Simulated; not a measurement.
# H2Br2, PBEsol with spin-orbit coupling: a self-consistent calculation at fixed positions

Program: an electronic-structure code (development build), plane waves with its own PAW datasets. The cell is strained, with displaced atoms. It was generated, and needn't be a real material.

## Input

Lengths are in Å, energies in eV and positions fractional. Keys for the starting density, mixing and convergence are left out.

```yaml
crystal:
  lattice:
    - [-2.867524, -0.01692, 3.05453]
    - [2.900922, 0.107604, 3.08513]
    - [0.126429, 5.62808, 0.084358]
  atoms:
    - { symbol: H, position: [0.018157, 0.98926, 0.992028] }
    - { symbol: H, position: [0.479171, 0.506749, 0.480789] }
    - { symbol: Br, position: [0.047813, 0.968461, 0.498032] }
    - { symbol: Br, position: [0.542593, 0.535527, 0.998549] }
kpoints:
  mp_grid: { grid: [4, 4, 3], shift: [0.0, 0.5, 0.0] }
magnetization:
  noncollinear: true
  spin_orbit: true
scf:
  occupations: { method: gaussian, width: 0.0494 }
hamiltonian:
  pseudopotentials: { kind: paw_fr }
  xc: pbesol
basis:
  ecutwfc: 420
```

## Result

- Free energy: -5500.2824 eV per cell, -1375.0706 eV per atom (its zero depends on the PAW datasets)
- Energy extrapolated to zero smearing: -5500.2820 eV per cell
- Valence electrons: 16
- k-points at the start of the run: 24
- Spin: spinor wavefunctions, with every site's spin moment under 0.01 μB

Electrons near each atom are the smooth valence density's integral over a sphere (radii in Å: H 0.66, Br 1.40). The spheres may overlap, only waves up to 11 Å⁻¹ are summed, and the values aren't ionic charges.

| Atom | Electrons |
|---|---|
| H 1 | 0.32 |
| H 2 | 0.32 |
| Br 3 | 5.76 |
| Br 4 | 5.77 |

Long-wave Fourier components of the smooth valence density, as its integral over the cell times exp(-iG·r), in electrons:

| h k l | d, Å | Re | Im |
|---|---|---|---|
| 0 0 1 | 5.622 | 0.01 | -0.08 |
| 0 1 0 | 4.222 | 0.02 | 1.95 |
| 1 0 0 | 4.181 | -0.05 | -0.32 |
| 0 1 1 | 3.464 | -5.84 | 0.12 |
| 1 0 -1 | 3.374 | -5.46 | 1.91 |
| 1 0 1 | 3.336 | -5.41 | 1.95 |
| 0 1 -1 | 3.294 | -5.40 | 0.05 |
| 1 1 0 | 3.069 | 6.27 | -1.60 |
| 1 -1 0 | 2.882 | 5.64 | -1.32 |
| 0 0 2 | 2.811 | 5.64 | 0.26 |
| 1 1 1 | 2.728 | -0.22 | -0.92 |
| 1 1 -1 | 2.661 | -0.22 | -0.78 |
| 1 -1 -1 | 2.611 | 0.22 | 0.77 |
| 1 -1 1 | 2.520 | 0.20 | 0.62 |

This state isn't known to be the ground state.
